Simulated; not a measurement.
# Br6Cs2Pd, a composed functional: a self-consistent calculation at fixed positions

Program: an electronic-structure code (development build), plane waves with its own PAW datasets. The cell is a known structure type with other elements put in, then strained and with its atoms displaced. It was generated, and needn't be a real material.

## Input

Lengths are in Å, energies in eV and positions fractional. Keys for the starting density, mixing and convergence are left out.

```yaml
crystal:
  lattice:
    - [0.086607, 5.159871, 5.159466]
    - [5.221999, 0.062401, 5.183672]
    - [5.287808, 5.249887, -0.003408]
  atoms:
    - { symbol: Br, position: [0.77408, 0.232298, 0.23619] }
    - { symbol: Br, position: [0.256162, 0.761143, 0.243964] }
    - { symbol: Br, position: [0.217152, 0.801901, 0.74201] }
    - { symbol: Br, position: [0.755867, 0.253635, 0.744647] }
    - { symbol: Br, position: [0.235294, 0.222398, 0.809997] }
    - { symbol: Br, position: [0.755684, 0.753366, 0.228671] }
    - { symbol: Cs, position: [0.265308, 0.246757, 0.220184] }
    - { symbol: Cs, position: [0.753796, 0.727119, 0.773847] }
    - { symbol: Pd, position: [0.009202, 0.970316, 0.994469] }
kpoints:
  mp_grid: { grid: [3, 3, 3], shift: [0.5, 0.5, 0.5] }
magnetization:
  spin_polarized: false
scf:
  occupations: { method: fermi_dirac, width: 0.0198 }
  lower_state_search: "off"
hamiltonian:
  pseudopotentials: { kind: paw }
  xc:
    exchange: { pbe: { weight: 1.0, kappa: 1.088, mu: 0.2624 } }
    correlation: lyp
basis:
  ecutwfc: 420
```

## Result

- Free energy: -35301.7287 eV per cell, -3922.4143 eV per atom (its zero depends on the PAW datasets)
- Energy extrapolated to zero smearing: -35301.7287 eV per cell
- Valence electrons: 78
- k-points at the start of the run: 14
- Spin: not polarised

Electrons near each atom are the smooth valence density's integral over a sphere (radii in Å: Br 1.40, Cs 1.40, Pd 1.40). The spheres may overlap, only waves up to 11 Å⁻¹ are summed, and the values aren't ionic charges.

| Atom | Electrons |
|---|---|
| Br 1 | 6.07 |
| Br 2 | 6.04 |
| Br 3 | 6.29 |
| Br 4 | 6.03 |
| Br 5 | 6.10 |
| Br 6 | 6.12 |
| Cs 7 | 6.72 |
| Cs 8 | 6.71 |
| Pd 9 | 17.42 |

Long-wave Fourier components of the smooth valence density, as its integral over the cell times exp(-iG·r), in electrons:

| h k l | d, Å | Re | Im |
|---|---|---|---|
| 0 0 1 | 6.049 | 21.1 | 0.22 |
| 1 1 1 | 6.044 | 14.1 | 2.48 |
| 0 1 0 | 5.948 | 18.5 | 2.58 |
| 1 0 0 | 5.911 | 18.0 | -0.76 |
| 0 1 1 | 5.210 | 13.5 | 1.99 |
| 1 1 0 | 5.173 | 13.6 | -1.06 |
| 1 0 1 | 5.172 | 13.3 | 0.19 |
| 1 1 2 | 3.726 | 12.7 | 1.77 |
| 1 2 1 | 3.679 | 13.0 | 5.27 |
| 0 1 -1 | 3.667 | 13.6 | 0.42 |
| 1 0 -1 | 3.663 | 13.9 | -3.20 |
| 2 1 1 | 3.648 | 13.4 | 1.94 |
| 1 -1 0 | 3.618 | 13.7 | -5.71 |
| 1 2 2 | 3.165 | 8.64 | 4.83 |

This state isn't known to be the ground state.
